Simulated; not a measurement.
# Ti2PbSiS4, a composed functional: a self-consistent calculation at fixed positions

Program: an electronic-structure code (development build), plane waves with its own PAW datasets. The cell is a known structure type with other elements put in, then strained and with its atoms displaced. It was generated, and needn't be a real material.

## Input

Lengths are in Å, energies in eV and positions fractional. Keys for the starting density, mixing and convergence are left out.

```yaml
crystal:
  lattice:
    - [-3.17093, 3.204382, 4.110955]
    - [3.219922, -3.157603, 4.112804]
    - [3.164503, 3.151176, -4.071867]
  atoms:
    - { symbol: Ti, position: [0.74905, 0.236426, 0.497545] }
    - { symbol: Ti, position: [0.249814, 0.726824, 0.53204] }
    - { symbol: Pb, position: [0.481877, 0.483873, 0.977168] }
    - { symbol: Si, position: [0.007249, 0.987194, 0.01566] }
    - { symbol: S, position: [0.367728, 0.381902, 0.411267] }
    - { symbol: S, position: [0.632054, 0.007714, 0.958521] }
    - { symbol: S, position: [0.966803, 0.952046, 0.569146] }
    - { symbol: S, position: [0.97885, 0.623418, 0.947786] }
kpoints:
  mp_grid: { grid: [4, 4, 4], shift: [0.0, 0.0, 0.0] }
magnetization:
  spin_polarized: false
scf:
  occupations: { method: fermi_dirac, width: 0.0223 }
  lower_state_search: "off"
hamiltonian:
  pseudopotentials: { kind: paw }
  xc: { exchange: r2scan, correlation: pbe }
total_charge: 1
basis:
  ecutwfc: 500
```

## Result

- Free energy: -21202.5018 eV per cell, -2650.3127 eV per atom (its zero depends on the PAW datasets)
- Energy extrapolated to zero smearing: -21202.4953 eV per cell
- Valence electrons: 65
- k-points at the start of the run: 36
- Spin: not polarised

Electrons near each atom are the smooth valence density's integral over a sphere (radii in Å: Ti 1.40, Pb 1.40, Si 1.40, S 1.32). The spheres may overlap, only waves up to 11 Å⁻¹ are summed, and the values aren't ionic charges.

| Atom | Electrons |
|---|---|
| Ti 1 | 10.83 |
| Ti 2 | 11.06 |
| Pb 3 | 11.76 |
| Si 4 | 3.59 |
| S 5 | 5.52 |
| S 6 | 5.56 |
| S 7 | 5.44 |
| S 8 | 5.60 |

Long-wave Fourier components of the smooth valence density, as its integral over the cell times exp(-iG·r), in electrons:

| h k l | d, Å | Re | Im |
|---|---|---|---|
| 0 1 0 | 5.073 | -6.69 | 0.30 |
| 1 0 0 | 5.058 | -5.55 | 0.20 |
| 1 0 -1 | 5.013 | -7.39 | 1.87 |
| 0 1 -1 | 5.000 | -2.39 | 1.85 |
| 1 -1 0 | 4.509 | -3.28 | 1.60 |
| 0 0 1 | 4.499 | -5.51 | 5.03 |
| 1 1 -1 | 4.111 | -13.9 | -2.43 |
| 1 -1 -1 | 3.192 | 14.8 | -0.10 |
| 1 -1 1 | 3.178 | 15.3 | -3.77 |
| 1 1 0 | 3.061 | 21.5 | 11.2 |
| 0 2 -1 | 3.038 | 20.8 | -2.77 |
| 2 0 -1 | 3.038 | 21.8 | -5.16 |
| 1 1 -2 | 3.010 | 23.6 | 13.0 |
| 0 1 1 | 2.707 | -8.23 | 2.16 |

This state isn't known to be the ground state.
